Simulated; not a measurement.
# LaS2F2, r2SCAN: a self-consistent calculation at fixed positions

Program: an electronic-structure code (development build), plane waves with its own PAW datasets. The cell is a crystal's, with a point defect. It was generated, and needn't be a real material.

## Input

Lengths are in Å, energies in eV and positions fractional. Keys for the starting density, mixing and convergence are left out.

```yaml
crystal:
  lattice:
    - [4.044971, 0.007957, 0.012247]
    - [0.007957, 4.015878, -0.000726]
    - [0.021212, -0.001257, 6.977802]
  atoms:
    - { symbol: La, position: [0.78742, 0.748096, 0.759128] }
    - { symbol: S, position: [0.260595, 0.252209, 0.645947] }
    - { symbol: S, position: [0.75076, 0.737096, 0.363888] }
    - { symbol: F, position: [0.756461, 0.246743, 0.999957] }
    - { symbol: F, position: [0.239266, 0.745702, 0.993929] }
kpoints:
  mp_grid: { grid: [5, 5, 3], shift: [0.5, 0.0, 0.5] }
magnetization:
  spin_polarized: false
scf:
  occupations: { method: gaussian, width: 0.2315 }
hamiltonian:
  pseudopotentials: { kind: paw }
  xc: r2scan
basis:
  ecutwfc: 500
```

## Result

- Free energy: -9697.5232 eV per cell, -1939.5046 eV per atom (its zero depends on the PAW datasets)
- Energy extrapolated to zero smearing: -9697.4320 eV per cell
- Valence electrons: 37
- k-points at the start of the run: 38
- Spin: not polarised

Electrons near each atom are the smooth valence density's integral over a sphere (radii in Å: La 1.40, S 1.32, F 0.96). The spheres may overlap, only waves up to 11 Å⁻¹ are summed, and the values aren't ionic charges.

| Atom | Electrons |
|---|---|
| La 1 | 8.12 |
| S 2 | 5.12 |
| S 3 | 4.78 |
| F 4 | 6.62 |
| F 5 | 6.63 |

Long-wave Fourier components of the smooth valence density, as its integral over the cell times exp(-iG·r), in electrons:

| h k l | d, Å | Re | Im |
|---|---|---|---|
| 0 0 1 | 6.978 | 7.71 | 9.09 |
| 1 0 0 | 4.045 | 1.83 | 5.64 |
| 0 1 0 | 4.016 | -0.47 | 5.74 |
| 1 0 1 | 3.509 | 1.03 | 1.09 |
| 1 0 -1 | 3.490 | 0.58 | -0.95 |
| 0 0 2 | 3.489 | 5.72 | 0.75 |
| 0 1 -1 | 3.481 | 0.52 | -0.02 |
| 0 1 1 | 3.480 | -0.21 | 0.14 |
| 1 1 0 | 2.856 | 2.48 | 1.22 |
| 1 -1 0 | 2.844 | -2.54 | -1.10 |
| 1 0 2 | 2.650 | -3.91 | -2.42 |
| 1 1 1 | 2.647 | 11.5 | -2.57 |
| 1 1 -1 | 2.639 | 13.4 | 3.40 |
| 1 -1 1 | 2.638 | -11.7 | 3.18 |

This state isn't known to be the ground state.
